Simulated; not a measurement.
# SnF2N2H4Nb3O9K3, a composed functional: a self-consistent calculation at fixed positions

Program: an electronic-structure code (development build), plane waves with its own PAW datasets. The cell is a stack of two films. It was generated, and needn't be a real material.

## Input

Lengths are in Å, energies in eV and positions fractional. Keys for the starting density, mixing and convergence are left out.

```yaml
crystal:
  lattice:
    - [5.765884, 0.003056, 0.13688]
    - [-0.487265, -3.716479, 0.013167]
    - [0.349086, -0.098696, 14.139501]
  atoms:
    - { symbol: Sn, position: [0.232225, 0.959549, 0.193747] }
    - { symbol: F, position: [0.93322, 0.81137, 0.1221] }
    - { symbol: F, position: [0.535346, 0.105594, 0.265517] }
    - { symbol: "N", position: [0.390386, 0.536435, 0.124694] }
    - { symbol: "N", position: [0.08242, 0.379234, 0.260925] }
    - { symbol: H, position: [0.343946, 0.50913, 0.065841] }
    - { symbol: H, position: [0.867301, 0.275841, 0.029059] }
    - { symbol: H, position: [0.570536, 0.628275, 0.126156] }
    - { symbol: H, position: [0.889589, 0.28706, 0.259997] }
    - { symbol: Nb, position: [0.666996, 0.381643, 0.467222] }
    - { symbol: Nb, position: [0.165989, 0.383607, 0.689791] }
    - { symbol: Nb, position: [0.666157, 0.376851, 0.914929] }
    - { symbol: O, position: [0.666283, 0.921364, 0.467764] }
    - { symbol: O, position: [0.169597, 0.922107, 0.690931] }
    - { symbol: O, position: [0.664268, 0.91844, 0.915837] }
    - { symbol: K, position: [0.166579, 0.903698, 0.469319] }
    - { symbol: K, position: [0.665088, 0.903821, 0.691185] }
    - { symbol: K, position: [0.168639, 0.896419, 0.914516] }
    - { symbol: O, position: [0.917492, 0.420678, 0.356309] }
    - { symbol: O, position: [0.417796, 0.423049, 0.578604] }
    - { symbol: O, position: [0.919961, 0.421899, 0.803972] }
    - { symbol: O, position: [0.413806, 0.421798, 0.355254] }
    - { symbol: O, position: [0.914616, 0.421525, 0.578219] }
    - { symbol: O, position: [0.411612, 0.424409, 0.803816] }
kpoints:
  mp_grid: { grid: [3, 5, 2], shift: [0.0, 0.0, 0.5] }
magnetization:
  spin_polarized: false
scf:
  occupations: { method: fermi_dirac }
  lower_state_search: "off"
hamiltonian:
  pseudopotentials: { kind: paw }
  xc: { exchange: b88, correlation: lyp }
basis:
  ecutwfc: 420
```

## Result

- Free energy: -31948.3520 eV per cell, -1331.1813 eV per atom (its zero depends on the PAW datasets)
- Energy extrapolated to zero smearing: -31948.2434 eV per cell
- Valence electrons: 162
- k-points at the start of the run: 15
- Spin: not polarised

Electrons near each atom are the smooth valence density's integral over a sphere (radii in Å: Sn 1.40, F 0.96, N 1.02, H 0.66, Nb 1.40, O 0.95, K 1.40). The spheres may overlap, only waves up to 11 Å⁻¹ are summed, and the values aren't ionic charges.

| Atom | Electrons |
|---|---|
| Sn 1 | 12.35 |
| F 2 | 6.68 |
| F 3 | 6.65 |
| N 4 | 5.38 |
| N 5 | 4.90 |
| H 6 | 1.26 |
| H 7 | 0.61 |
| H 8 | 0.88 |
| H 9 | 0.81 |
| Nb 10 | 12.02 |
| Nb 11 | 11.99 |
| Nb 12 | 11.97 |
| O 13 | 5.92 |
| O 14 | 5.92 |
| O 15 | 5.91 |
| K 16 | 7.92 |
| K 17 | 7.92 |
| K 18 | 7.90 |
| O 19 | 5.63 |
| O 20 | 5.68 |
| O 21 | 5.65 |
| O 22 | 5.43 |
| O 23 | 5.63 |
| O 24 | 5.62 |

Long-wave Fourier components of the smooth valence density, as its integral over the cell times exp(-iG·r), in electrons:

| h k l | d, Å | Re | Im |
|---|---|---|---|
| 0 0 1 | 14.126 | -12.5 | 6.07 |
| 0 0 2 | 7.063 | -8.57 | 4.05 |
| 1 0 0 | 5.711 | -3.04 | -4.33 |
| 1 0 1 | 5.389 | -4.66 | 0.36 |
| 1 0 -1 | 5.206 | 7.14 | -3.90 |
| 0 0 3 | 4.709 | -12.9 | 7.28 |
| 1 0 2 | 4.553 | -26.6 | 12.4 |
| 1 0 -2 | 4.337 | 13.0 | 33.6 |
| 1 0 3 | 3.725 | 2.93 | -7.82 |
| 0 1 0 | 3.716 | -8.51 | -11.5 |
| 0 1 1 | 3.606 | 11.5 | 1.06 |
| 0 1 -1 | 3.582 | 6.72 | 20.6 |
| 1 0 -3 | 3.547 | 3.63 | 4.13 |
| 0 0 4 | 3.532 | -4.99 | 27.8 |

This state isn't known to be the ground state.
